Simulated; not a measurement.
# Ta2F2Br2, a composed functional: a self-consistent calculation at fixed positions

Program: an electronic-structure code (development build), plane waves with its own PAW datasets. The cell is a known structure type with other elements put in, at an estimated volume. It was generated, and needn't be a real material.

## Input

Lengths are in Å, energies in eV and positions fractional. Keys for the starting density, mixing and convergence are left out.

```yaml
crystal:
  lattice:
    - [3.944806, 0.0, 0.0]
    - [0.0, 3.532038, 0.0]
    - [0.0, 0.0, 8.803971]
  atoms:
    - { symbol: Ta, position: [0.25, 0.25, 0.104] }
    - { symbol: Ta, position: [0.75, 0.75, 0.896] }
    - { symbol: F, position: [0.25, 0.75, 0.963] }
    - { symbol: F, position: [0.75, 0.25, 0.037] }
    - { symbol: Br, position: [0.25, 0.75, 0.328] }
    - { symbol: Br, position: [0.75, 0.25, 0.672] }
kpoints:
  mp_grid: { grid: [5, 5, 2], shift: [0.5, 0.5, 0.5] }
magnetization:
  spin_polarized: false
scf:
  occupations: { method: fermi_dirac }
  lower_state_search: "off"
hamiltonian:
  pseudopotentials: { kind: paw }
  xc: { exchange: r2scan, correlation: pbesol }
basis:
  ecutwfc: 500
```

## Result

- Free energy: -27130.8748 eV per cell, -4521.8125 eV per atom (its zero depends on the PAW datasets)
- Energy extrapolated to zero smearing: -27130.8113 eV per cell
- Valence electrons: 54
- k-points at the start of the run: 9
- Spin: not polarised

Electrons near each atom are the smooth valence density's integral over a sphere (radii in Å: Ta 1.40, F 0.96, Br 1.40). The spheres may overlap, only waves up to 11 Å⁻¹ are summed, and the values aren't ionic charges.

| Atom | Electrons |
|---|---|
| Ta 1 | 11.43 |
| Ta 2 | 11.43 |
| F 3 | 6.93 |
| F 4 | 6.93 |
| Br 5 | 6.17 |
| Br 6 | 6.17 |

Long-wave Fourier components of the smooth valence density, as its integral over the cell times exp(-iG·r), in electrons:

| h k l | d, Å | Re | Im |
|---|---|---|---|
| 0 0 1 | 8.804 | 25.9 | 0.00 |
| 0 0 2 | 4.402 | 10.5 | 0.00 |
| 1 0 1 | 3.600 | -13.6 | 0.00 |
| 1 0 -1 | 3.600 | 13.6 | 0.00 |
| 0 1 1 | 3.278 | -5.37 | 0.00 |
| 0 1 -1 | 3.278 | 5.37 | 0.00 |
| 1 0 2 | 2.938 | -3.28 | 0.00 |
| 1 0 -2 | 2.938 | 3.28 | 0.00 |
| 0 0 3 | 2.935 | 8.84 | 0.00 |
| 0 1 2 | 2.755 | -19.9 | 0.00 |
| 0 1 -2 | 2.755 | 19.9 | 0.00 |
| 1 1 0 | 2.631 | 2.85 | 0.00 |
| 1 -1 0 | 2.631 | -2.85 | 0.00 |
| 1 1 1 | 2.521 | -0.81 | 0.00 |

This state isn't known to be the ground state.
